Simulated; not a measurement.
# GaMn3N, r2SCAN: a self-consistent calculation at fixed positions

Program: an electronic-structure code (development build), plane waves with its own PAW datasets. The cell is strained, with displaced atoms. It was generated, and needn't be a real material.

## Input

Lengths are in Å, energies in eV and positions fractional. Keys for the starting density, mixing and convergence are left out.

```yaml
crystal:
  lattice:
    - [3.940965, -0.019026, 0.031886]
    - [-0.019026, 3.983906, 0.080091]
    - [0.031886, 0.080091, 4.098428]
  atoms:
    - { symbol: Ga, position: [0.98809, 0.042569, 0.968809] }
    - { symbol: Mn, position: [0.962525, 0.47525, 0.5546] }
    - { symbol: Mn, position: [0.509784, 0.982464, 0.511488] }
    - { symbol: Mn, position: [0.514742, 0.549934, 0.065449] }
    - { symbol: "N", position: [0.485014, 0.488967, 0.473076] }
kpoints:
  mp_grid: { grid: [5, 5, 5], shift: [0.0, 0.0, 0.0] }
magnetization:
  spin_polarized: false
scf:
  occupations: { method: fermi_dirac }
  lower_state_search: "off"
hamiltonian:
  pseudopotentials: { kind: paw }
  xc: r2scan
basis:
  ecutwfc: 500
```

## Result

- Free energy: -15884.7602 eV per cell, -3176.9520 eV per atom (its zero depends on the PAW datasets)
- Energy extrapolated to zero smearing: -15884.6328 eV per cell
- Valence electrons: 63
- k-points at the start of the run: 63
- Spin: not polarised

Electrons near each atom are the smooth valence density's integral over a sphere (radii in Å: Ga 1.40, Mn 1.40, N 1.02). The spheres may overlap, only waves up to 11 Å⁻¹ are summed, and the values aren't ionic charges.

| Atom | Electrons |
|---|---|
| Ga 1 | 12.05 |
| Mn 2 | 14.83 |
| Mn 3 | 14.75 |
| Mn 4 | 15.11 |
| N 5 | 5.22 |

Long-wave Fourier components of the smooth valence density, as the integral over the cell of the density times exp(-iG·r), in electrons:

| h k l | d, Å | Re | Im |
|---|---|---|---|
| 0 0 1 | 4.096 | -6.05 | 1.48 |
| 0 1 0 | 3.981 | -5.23 | 0.17 |
| 1 0 0 | 3.940 | -5.76 | 5.11 |
| 0 1 1 | 2.913 | 4.27 | 4.69 |
| 1 0 1 | 2.863 | 2.71 | 7.91 |
| 1 0 -1 | 2.817 | 3.99 | -9.92 |
| 1 -1 0 | 2.815 | 1.31 | 6.15 |
| 0 1 -1 | 2.800 | -0.08 | -2.27 |
| 1 1 0 | 2.787 | 1.62 | -9.44 |
| 1 1 1 | 2.347 | 28.5 | -6.99 |
| 1 -1 -1 | 2.338 | 28.5 | 9.35 |
| 1 -1 1 | 2.302 | 28.9 | -2.49 |
| 1 1 -1 | 2.263 | 27.4 | 3.85 |
| 0 0 2 | 2.048 | 27.2 | -8.19 |

This state isn't known to be the ground state. Spin polarisation was switched off, and a magnetic state may lie much lower.
